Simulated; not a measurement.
# N, a composed functional: a self-consistent calculation at fixed positions

Program: an electronic-structure code (development build), plane waves with its own PAW datasets. The system is an isolated atom, molecule or cluster in a periodic box.

## Input

Lengths are in Å, energies in eV and positions fractional. Keys for the starting density, mixing and convergence are left out.

```yaml
crystal:
  lattice:
    - [11.686881, 0.0, 0.0]
    - [0.0, 9.536054, 0.0]
    - [0.0, 0.0, 8.647181]
  atoms:
    - { symbol: "N", position: [0.428058, 0.068618, 0.440009] }
kpoints:
  mp_grid: { grid: [1, 1, 1], shift: [0.0, 0.0, 0.0] }
magnetization:
  spin_polarized: false
scf:
  occupations: { method: fermi_dirac }
  lower_state_search: "off"
hamiltonian:
  pseudopotentials: { kind: paw }
  xc: { exchange: { pbe: 0.52, rpw86: 0.48 }, correlation: lyp }
basis:
  ecutwfc: 420
```

## Result

- Free energy: -379.0568 eV per cell, -379.0568 eV per atom (its zero depends on the PAW datasets)
- Energy extrapolated to zero smearing: -378.8489 eV per cell
- Valence electrons: 5
- k-points at the start of the run: 1
- Spin: not polarised

Electrons near each atom are the smooth valence density's integral over a sphere (radii in Å: N 1.02). The spheres may overlap, only waves up to 11 Å⁻¹ are summed, and the values aren't ionic charges.

| Atom | Electrons |
|---|---|
| N 1 | 3.97 |

Long-wave Fourier components of the smooth valence density, as its integral over the cell times exp(-iG·r), in electrons:

| h k l | d, Å | Re | Im |
|---|---|---|---|
| 1 0 0 | 11.687 | -4.34 | -2.11 |
| 0 1 0 | 9.536 | 4.31 | -1.98 |
| 0 0 1 | 8.647 | -4.36 | -1.73 |
| 1 1 0 | 7.388 | -4.58 | -0.10 |
| 1 -1 0 | 7.388 | -2.91 | -3.54 |
| 1 0 1 | 6.951 | 3.06 | 3.34 |
| 1 0 -1 | 6.951 | 4.52 | 0.34 |
| 0 1 1 | 6.406 | -4.45 | 0.24 |
| 0 1 -1 | 6.406 | -3.08 | 3.22 |
| 2 0 0 | 5.843 | 2.70 | 3.43 |
| 1 1 1 | 5.617 | 3.98 | 1.67 |
| 1 1 -1 | 5.617 | 4.04 | -1.50 |
| 1 -1 1 | 5.617 | 1.32 | 4.11 |
| 1 -1 -1 | 5.617 | 3.77 | 2.09 |

This state isn't known to be the ground state.
